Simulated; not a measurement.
# PW, r2SCAN: a self-consistent calculation at fixed positions

Program: an electronic-structure code (development build), plane waves with its own PAW datasets. The cell is a known structure type with other elements put in, at an estimated volume. It was generated, and needn't be a real material.

## Input

Lengths are in Å, energies in eV and positions fractional. Keys for the starting density, mixing and convergence are left out.

```yaml
crystal:
  lattice:
    - [0.0, 2.603166, 2.603166]
    - [2.603166, 0.0, 2.603166]
    - [2.603166, 2.603166, 0.0]
  atoms:
    - { symbol: P, position: [0.5, 0.5, 0.5] }
    - { symbol: W, position: [0.0, 0.0, 0.0] }
kpoints:
  mp_grid: { grid: [6, 6, 6], shift: [0.0, 0.0, 0.0] }
magnetization:
  spin_polarized: false
scf:
  occupations: { method: cold, width: 0.015 }
  lower_state_search: "off"
hamiltonian:
  pseudopotentials: { kind: paw }
  xc: r2scan
basis:
  ecutwfc: 500
```

## Result

- Free energy: -11155.1948 eV per cell, -5577.5974 eV per atom (its zero depends on the PAW datasets)
- Energy extrapolated to zero smearing: -11155.1948 eV per cell
- Valence electrons: 19
- k-points at the start of the run: 16
- Spin: not polarised

Electrons near each atom are the smooth valence density's integral over a sphere (radii in Å: P 1.39, W 1.40). The spheres may overlap, only waves up to 11 Å⁻¹ are summed, and the values aren't ionic charges.

| Atom | Electrons |
|---|---|
| P 1 | 4.86 |
| W 2 | 12.22 |

Long-wave Fourier components of the smooth valence density, as its integral over the cell times exp(-iG·r), in electrons:

| h k l | d, Å | Re | Im |
|---|---|---|---|
| 0 1 0 | 3.006 | 5.53 | 0.00 |
| 1 0 0 | 3.006 | 5.53 | 0.00 |
| 0 0 1 | 3.006 | 5.53 | 0.00 |
| 1 1 1 | 3.006 | 5.53 | 0.00 |
| 0 1 1 | 2.603 | 7.27 | 0.00 |
| 1 0 1 | 2.603 | 7.27 | 0.00 |
| 1 1 0 | 2.603 | 7.27 | 0.00 |
| 1 -1 0 | 1.841 | 3.36 | 0.00 |
| 1 2 1 | 1.841 | 3.36 | 0.00 |
| 2 1 1 | 1.841 | 3.36 | 0.00 |
| 0 1 -1 | 1.841 | 3.36 | 0.00 |
| 1 0 -1 | 1.841 | 3.36 | 0.00 |
| 1 1 2 | 1.841 | 3.36 | 0.00 |
| 0 2 1 | 1.570 | 2.35 | 0.00 |

This state isn't known to be the ground state.
